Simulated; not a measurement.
# Sb2Ag6S5, PBE: a self-consistent calculation at fixed positions

Program: an electronic-structure code (development build), plane waves with its own PAW datasets. The cell is a crystal's, with a point defect. It was generated, and needn't be a real material.

## Input

Lengths are in Å, energies in eV and positions fractional. Keys for the starting density, mixing and convergence are left out.

```yaml
crystal:
  lattice:
    - [7.063365, 0.004608, -0.028371]
    - [-1.700725, 6.825868, 0.002206]
    - [-1.732721, -2.178141, 6.520925]
  atoms:
    - { symbol: Sb, position: [0.111676, 0.104689, 0.08871] }
    - { symbol: Sb, position: [0.593208, 0.601279, 0.614757] }
    - { symbol: Ag, position: [0.629693, 0.483348, 0.988556] }
    - { symbol: Ag, position: [0.017681, 0.653816, 0.499962] }
    - { symbol: Ag, position: [0.476573, 0.990402, 0.640041] }
    - { symbol: Ag, position: [0.007491, 0.138934, 0.49063] }
    - { symbol: Ag, position: [0.145133, 0.488238, 0.986499] }
    - { symbol: Ag, position: [0.449249, 0.987975, 0.111975] }
    - { symbol: S, position: [0.764046, 0.17535, 0.965969] }
    - { symbol: S, position: [0.993509, 0.7865, 0.203834] }
    - { symbol: S, position: [0.203995, 0.978104, 0.781411] }
    - { symbol: S, position: [0.72394, 0.321811, 0.512351] }
    - { symbol: S, position: [0.291888, 0.493271, 0.702909] }
kpoints:
  mp_grid: { grid: [3, 3, 3], shift: [0.0, 0.5, 0.0] }
magnetization:
  spin_polarized: false
scf:
  occupations: { method: cold, width: 0.1083 }
  lower_state_search: "off"
hamiltonian:
  pseudopotentials: { kind: paw }
  xc: pbe
basis:
  ecutwfc: 420
```

## Result

- Free energy: -63019.5020 eV per cell, -4847.6540 eV per atom (its zero depends on the PAW datasets)
- Energy extrapolated to zero smearing: -63019.5047 eV per cell
- Valence electrons: 174
- k-points at the start of the run: 14
- Spin: not polarised

Electrons near each atom are the smooth valence density's integral over a sphere (radii in Å: Sb 1.40, Ag 1.40, S 1.32). The spheres may overlap, only waves up to 11 Å⁻¹ are summed, and the values aren't ionic charges.

| Atom | Electrons |
|---|---|
| Sb 1 | 13.05 |
| Sb 2 | 13.13 |
| Ag 3 | 17.91 |
| Ag 4 | 18.02 |
| Ag 5 | 18.01 |
| Ag 6 | 17.91 |
| Ag 7 | 17.90 |
| Ag 8 | 17.93 |
| S 9 | 5.27 |
| S 10 | 5.25 |
| S 11 | 5.47 |
| S 12 | 5.26 |
| S 13 | 5.39 |

Long-wave Fourier components of the smooth valence density, as its integral over the cell times exp(-iG·r), in electrons:

| h k l | d, Å | Re | Im |
|---|---|---|---|
| 0 0 1 | 6.512 | 4.21 | 11.9 |
| 1 0 0 | 6.484 | 3.51 | -12.4 |
| 0 1 0 | 6.473 | 2.27 | -3.63 |
| 1 0 -1 | 5.591 | -14.4 | 7.29 |
| 0 1 -1 | 5.558 | -5.36 | -0.38 |
| 1 -1 0 | 5.553 | -11.1 | -10.0 |
| 1 -1 -1 | 4.237 | 5.21 | 1.04 |
| 1 1 -1 | 4.226 | -4.92 | -2.93 |
| 1 -1 1 | 4.214 | -5.29 | -2.12 |
| 0 1 1 | 4.000 | -13.7 | -24.0 |
| 1 0 1 | 3.993 | -18.6 | -27.4 |
| 1 1 0 | 3.988 | -8.81 | -22.4 |
| 1 0 -2 | 3.383 | 33.0 | -22.6 |
| 2 0 -1 | 3.371 | -36.9 | -13.6 |

This state isn't known to be the ground state.
